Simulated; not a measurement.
# Li4Ir4B4, r2SCAN: a self-consistent calculation at fixed positions

Program: an electronic-structure code (development build), plane waves with its own PAW datasets. The cell is disordered. It was generated, and needn't be a real material.

## Input

Lengths are in Å, energies in eV and positions fractional. Keys for the starting density, mixing and convergence are left out.

```yaml
crystal:
  lattice:
    - [5.66919, -0.141603, 0.121396]
    - [-0.267862, 5.263191, 0.024949]
    - [-0.306233, 0.231426, 5.257175]
  atoms:
    - { symbol: Li, position: [0.967837, 0.495113, 0.239759] }
    - { symbol: Li, position: [0.918914, 0.62883, 0.668447] }
    - { symbol: Li, position: [0.75623, 0.198174, 0.550578] }
    - { symbol: Li, position: [0.822284, 0.922011, 0.145801] }
    - { symbol: Ir, position: [0.446651, 0.588758, 0.038228] }
    - { symbol: Ir, position: [0.237754, 0.884679, 0.36679] }
    - { symbol: Ir, position: [0.344824, 0.363723, 0.480113] }
    - { symbol: Ir, position: [0.11224, 0.242024, 0.891699] }
    - { symbol: B, position: [0.13595, 0.820597, 0.953557] }
    - { symbol: B, position: [0.614979, 0.799725, 0.481173] }
    - { symbol: B, position: [0.735414, 0.349904, 0.928792] }
    - { symbol: B, position: [0.492271, 0.103049, 0.046904] }
kpoints:
  mp_grid: { grid: [3, 4, 4], shift: [0.5, 0.0, 0.5] }
magnetization:
  spin_polarized: false
scf:
  occupations: { method: gaussian, width: 0.0202 }
  lower_state_search: "off"
hamiltonian:
  pseudopotentials: { kind: paw }
  xc: r2scan
basis:
  ecutwfc: 500
```

## Result

- Free energy: -49235.2502 eV per cell, -4102.9375 eV per atom (its zero depends on the PAW datasets)
- Energy extrapolated to zero smearing: -49235.2498 eV per cell
- Valence electrons: 92
- k-points at the start of the run: 24
- Spin: not polarised

Electrons near each atom are the smooth valence density's integral over a sphere (radii in Å: Li 1.40, Ir 1.40, B 1.15). The spheres may overlap, only waves up to 11 Å⁻¹ are summed, and the values aren't ionic charges.

| Atom | Electrons |
|---|---|
| Li 1 | 3.22 |
| Li 2 | 3.24 |
| Li 3 | 3.01 |
| Li 4 | 3.31 |
| Ir 5 | 15.95 |
| Ir 6 | 15.95 |
| Ir 7 | 15.82 |
| Ir 8 | 16.02 |
| B 9 | 2.65 |
| B 10 | 2.35 |
| B 11 | 2.68 |
| B 12 | 2.44 |

Long-wave Fourier components of the smooth valence density, as its integral over the cell times exp(-iG·r), in electrons:

| h k l | d, Å | Re | Im |
|---|---|---|---|
| 1 0 0 | 5.653 | -6.52 | -32.0 |
| 0 0 1 | 5.261 | 3.55 | -7.41 |
| 0 1 0 | 5.249 | -8.96 | -6.36 |
| 1 -1 0 | 3.996 | 15.4 | 7.47 |
| 1 0 -1 | 3.918 | 8.91 | -2.62 |
| 0 1 1 | 3.810 | 8.01 | -4.25 |
| 1 0 1 | 3.787 | -3.57 | 14.2 |
| 1 1 0 | 3.712 | 7.88 | -6.17 |
| 0 1 -1 | 3.628 | -19.4 | 3.72 |
| 1 -1 -1 | 3.281 | 12.0 | 9.48 |
| 1 -1 1 | 3.092 | -0.73 | 20.0 |
| 1 1 1 | 3.051 | 5.37 | -21.1 |
| 1 1 -1 | 3.016 | 2.58 | -2.95 |
| 2 0 0 | 2.826 | -4.25 | 5.06 |

This state isn't known to be the ground state.
